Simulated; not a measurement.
# Dy2S4Tl2, PBE +U: a self-consistent calculation at fixed positions

Program: an electronic-structure code (development build), plane waves with its own PAW datasets. The cell is a known structure type with other elements put in, at an estimated volume. It was generated, and needn't be a real material.

## Input

Lengths are in Å, energies in eV and positions fractional. Keys for the starting density, mixing and convergence are left out.

```yaml
crystal:
  lattice:
    - [3.93577651, 6.81696398, 0.0]
    - [-1.96788825, 3.40848199, 0.0]
    - [-1.96788825, 1.1361577, 7.444184]
  atoms:
    - { symbol: Dy, position: [0.0, 0.0, 0.0], spin: 5.0 }
    - { symbol: Dy, position: [0.5, 0.0, 0.0], spin: -5.0 }
    - { symbol: S, position: [0.132, 0.472, 0.792] }
    - { symbol: S, position: [0.632, 0.472, 0.792] }
    - { symbol: S, position: [0.368, 0.528, 0.208] }
    - { symbol: S, position: [0.868, 0.528, 0.208] }
    - { symbol: Tl, position: [0.25, 0.0, 0.5] }
    - { symbol: Tl, position: [0.75, 0.0, 0.5] }
kpoints:
  mp_grid: { grid: [3, 6, 3], shift: [0.0, 0.5, 0.5] }
magnetization:
  spin_polarized: true
scf:
  occupations: { method: gaussian, width: 0.1205 }
hamiltonian:
  pseudopotentials: { kind: paw }
  xc: pbe
  hubbard:
    projectors: all-electron-ortho-atomic
    sites: [{ species: Dy, l: f, u: 3.68, j: 0.7 }]
basis:
  ecutwfc: 420
```

## Result

- Free energy: -47718.6990 eV per cell, -5964.8374 eV per atom (its zero depends on the PAW datasets)
- Energy extrapolated to zero smearing: -47718.6990 eV per cell
- Valence electrons: 90
- k-points at the start of the run: 27
- Spin: collinear
- Total spin moment of the cell: about 0.0 μB

Electrons near each atom are the smooth valence density's integral over a sphere (radii in Å: Dy 1.40, S 1.32, Tl 1.40). The spheres may overlap, only waves up to 11 Å⁻¹ are summed, and the values aren't ionic charges. The spin moments are the program's own, from other spheres that don't overlap.

| Atom | Electrons | Spin moment, μB |
|---|---|---|
| Dy 1 | 17.74 | 4.90 |
| Dy 2 | 17.74 | -4.90 |
| S 3 | 5.37 | 0.00 |
| S 4 | 5.37 | 0.00 |
| S 5 | 5.37 | 0.00 |
| S 6 | 5.37 | 0.00 |
| Tl 7 | 11.18 | 0.00 |
| Tl 8 | 11.18 | 0.00 |

Long-wave Fourier components of the smooth valence density, as its integral over the cell times exp(-iG·r), in electrons:

| h k l | d, Å | Re | Im |
|---|---|---|---|
| 0 0 1 | 7.444 | 18.8 | 0.00 |
| 0 0 2 | 3.722 | 32.9 | 0.00 |
| 2 0 0 | 3.369 | 10.3 | 0.00 |
| 2 1 0 | 3.369 | 10.3 | 0.00 |
| 0 1 1 | 3.369 | 10.3 | 0.00 |
| 2 0 -1 | 3.260 | 29.5 | 0.00 |
| 0 1 0 | 3.260 | 29.4 | 0.00 |
| 2 1 1 | 3.260 | 29.4 | 0.00 |
| 2 1 -1 | 2.909 | 47.4 | 0.00 |
| 0 1 2 | 2.909 | 47.4 | 0.00 |
| 2 0 1 | 2.909 | 47.4 | 0.00 |
| 2 0 -2 | 2.710 | 7.05 | 0.00 |
| 0 1 -1 | 2.710 | 7.00 | 0.00 |
| 2 1 2 | 2.710 | 7.00 | 0.00 |

This state isn't known to be the ground state. An open f shell has many self-consistent states, and a run often ends in a higher one.
